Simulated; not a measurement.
# Sm2B2Pd5, PBE: a self-consistent calculation at fixed positions

Program: an electronic-structure code (development build), plane waves with its own PAW datasets. The cell is a crystal's, with a point defect. It was generated, and needn't be a real material.

## Input

Lengths are in Å, energies in eV and positions fractional. Keys for the starting density, mixing and convergence are left out.

```yaml
crystal:
  lattice:
    - [8.604811, 0.056362, -0.305265]
    - [0.028181, 4.12759, -0.03332]
    - [-0.152632, -0.03332, 4.183632]
  atoms:
    - { symbol: Sm, position: [0.010931, 0.99622, 0.007755] }
    - { symbol: Sm, position: [0.511529, 0.99561, 0.985132] }
    - { symbol: B, position: [0.243147, 0.515503, 0.50439] }
    - { symbol: B, position: [0.76202, 0.497843, 0.495992] }
    - { symbol: Pd, position: [0.481181, 0.497942, 0.480094] }
    - { symbol: Pd, position: [0.252117, 0.985752, 0.484008] }
    - { symbol: Pd, position: [0.747239, 0.992229, 0.50358] }
    - { symbol: Pd, position: [0.239533, 0.51679, 0.989485] }
    - { symbol: Pd, position: [0.747948, 0.501831, 0.001382] }
kpoints:
  mp_grid: { grid: [2, 4, 4], shift: [0.0, 0.5, 0.5] }
magnetization:
  spin_polarized: false
scf:
  occupations: { method: fermi_dirac }
  lower_state_search: "off"
hamiltonian:
  pseudopotentials: { kind: paw }
  xc: pbe
basis:
  ecutwfc: 420
```

## Result

- Free energy: -51659.4858 eV per cell, -5739.9429 eV per atom (its zero depends on the PAW datasets)
- Energy extrapolated to zero smearing: -51658.6505 eV per cell
- Valence electrons: 128
- k-points at the start of the run: 16
- Spin: not polarised

Electrons near each atom are the smooth valence density's integral over a sphere (radii in Å: Sm 1.40, B 1.15, Pd 1.40). The spheres may overlap, only waves up to 11 Å⁻¹ are summed, and the values aren't ionic charges.

| Atom | Electrons |
|---|---|
| Sm 1 | 13.74 |
| Sm 2 | 13.84 |
| B 3 | 3.28 |
| B 4 | 3.03 |
| Pd 5 | 17.53 |
| Pd 6 | 17.68 |
| Pd 7 | 17.61 |
| Pd 8 | 17.63 |
| Pd 9 | 17.58 |

Long-wave Fourier components of the smooth valence density, as its integral over the cell times exp(-iG·r), in electrons:

| h k l | d, Å | Re | Im |
|---|---|---|---|
| 1 0 0 | 8.587 | -16.2 | -1.92 |
| 2 0 0 | 4.294 | -24.9 | -2.11 |
| 0 0 1 | 4.175 | 4.37 | -1.55 |
| 0 1 0 | 4.127 | 4.23 | 4.19 |
| 1 0 -1 | 3.865 | 15.3 | 1.39 |
| 1 1 0 | 3.738 | 14.0 | 1.79 |
| 1 -1 0 | 3.702 | 9.95 | 1.37 |
| 1 0 1 | 3.653 | 13.2 | 1.88 |
| 2 0 -1 | 3.107 | 8.38 | -6.39 |
| 2 1 0 | 2.994 | 8.58 | -6.35 |
| 0 1 -1 | 2.958 | -14.6 | -0.04 |
| 2 -1 0 | 2.957 | 7.88 | -0.74 |
| 0 1 1 | 2.913 | -14.6 | 0.45 |
| 2 0 1 | 2.892 | 8.60 | -7.55 |

This state isn't known to be the ground state.
